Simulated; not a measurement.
# CdCrF6, r2SCAN with spin-orbit coupling: a self-consistent calculation at fixed positions

Program: an electronic-structure code (development build), plane waves with its own PAW datasets. The cell is strained, with displaced atoms. It was generated, and needn't be a real material.

## Input

Lengths are in Å, energies in eV and positions fractional. Keys for the starting density, mixing and convergence are left out.

```yaml
crystal:
  lattice:
    - [2.384093, 4.456119, -0.115673]
    - [-2.458034, 4.498809, -0.064081]
    - [-0.022445, -3.079706, 4.601823]
  atoms:
    - { symbol: Cd, position: [0.501444, 0.514999, 0.521636] }
    - { symbol: Cr, position: [0.014599, 0.994684, 0.011498], spin: 3, spin_axis: [-0.98845, -0.06139, -0.13855] }
    - { symbol: F, position: [0.217978, 0.609196, 0.747438] }
    - { symbol: F, position: [0.94118, 0.230602, 0.791605] }
    - { symbol: F, position: [0.612882, 0.94599, 0.759229] }
    - { symbol: F, position: [0.841713, 0.34085, 0.229618] }
    - { symbol: F, position: [0.079623, 0.772502, 0.227279] }
    - { symbol: F, position: [0.3465, 0.0523, 0.205646] }
kpoints:
  mp_grid: { grid: [5, 5, 4], shift: [0.5, 0.0, 0.0] }
magnetization:
  noncollinear: true
  spin_orbit: true
scf:
  occupations: { method: fermi_dirac, width: 0.0261 }
hamiltonian:
  pseudopotentials: { kind: paw_fr }
  xc: r2scan
total_charge: -1
basis:
  ecutwfc: 500
```

## Result

- Free energy: -16495.7662 eV per cell, -2061.9708 eV per atom (its zero depends on the PAW datasets)
- Energy extrapolated to zero smearing: -16495.7662 eV per cell
- Valence electrons: 77
- k-points at the start of the run: 100
- Spin: spinor wavefunctions
- Total spin moment of the cell: about (-3.0, -0.2, -0.4) μB

Electrons near each atom are the smooth valence density's integral over a sphere (radii in Å: Cd 1.40, Cr 1.40, F 0.96). The spheres may overlap, only waves up to 11 Å⁻¹ are summed, and the values aren't ionic charges. The spin moments are the program's own, under a smooth weight round each atom that overlaps its neighbours', so an atom can show some of a neighbour's spin and they needn't add up to the total.

| Atom | Electrons | Spin moment (x, y, z), μB |
|---|---|---|
| Cd 1 | 18.79 | -0.01, 0.00, 0.00 |
| Cr 2 | 17.06 | -2.47, -0.15, -0.35 |
| F 3 | 6.83 | -0.19, -0.01, -0.03 |
| F 4 | 6.81 | -0.17, -0.01, -0.02 |
| F 5 | 6.82 | -0.21, -0.01, -0.03 |
| F 6 | 6.93 | -0.43, -0.03, -0.06 |
| F 7 | 6.82 | -0.21, -0.01, -0.03 |
| F 8 | 7.00 | -0.52, -0.03, -0.07 |

Long-wave Fourier components of the smooth valence density, as its integral over the cell times exp(-iG·r), in electrons:

| h k l | d, Å | Re | Im |
|---|---|---|---|
| 0 0 1 | 4.538 | 0.46 | 1.62 |
| 1 1 -1 | 4.303 | 1.69 | -1.30 |
| 0 1 0 | 4.091 | 0.39 | 0.61 |
| 1 0 0 | 3.993 | 2.70 | -3.49 |
| 1 1 0 | 3.670 | 26.4 | -4.17 |
| 1 0 -1 | 3.654 | 29.2 | 4.59 |
| 0 1 -1 | 3.630 | 28.0 | 1.24 |
| 1 1 -2 | 2.764 | 19.5 | 2.22 |
| 0 1 1 | 2.666 | 21.4 | -5.89 |
| 1 0 1 | 2.603 | 19.3 | -5.97 |
| 1 2 -1 | 2.560 | 9.30 | -0.30 |
| 2 1 -1 | 2.519 | 7.42 | -1.42 |
| 1 -1 0 | 2.420 | 4.25 | 2.74 |
| 1 0 -2 | 2.330 | -5.28 | -2.08 |

This state isn't known to be the ground state.
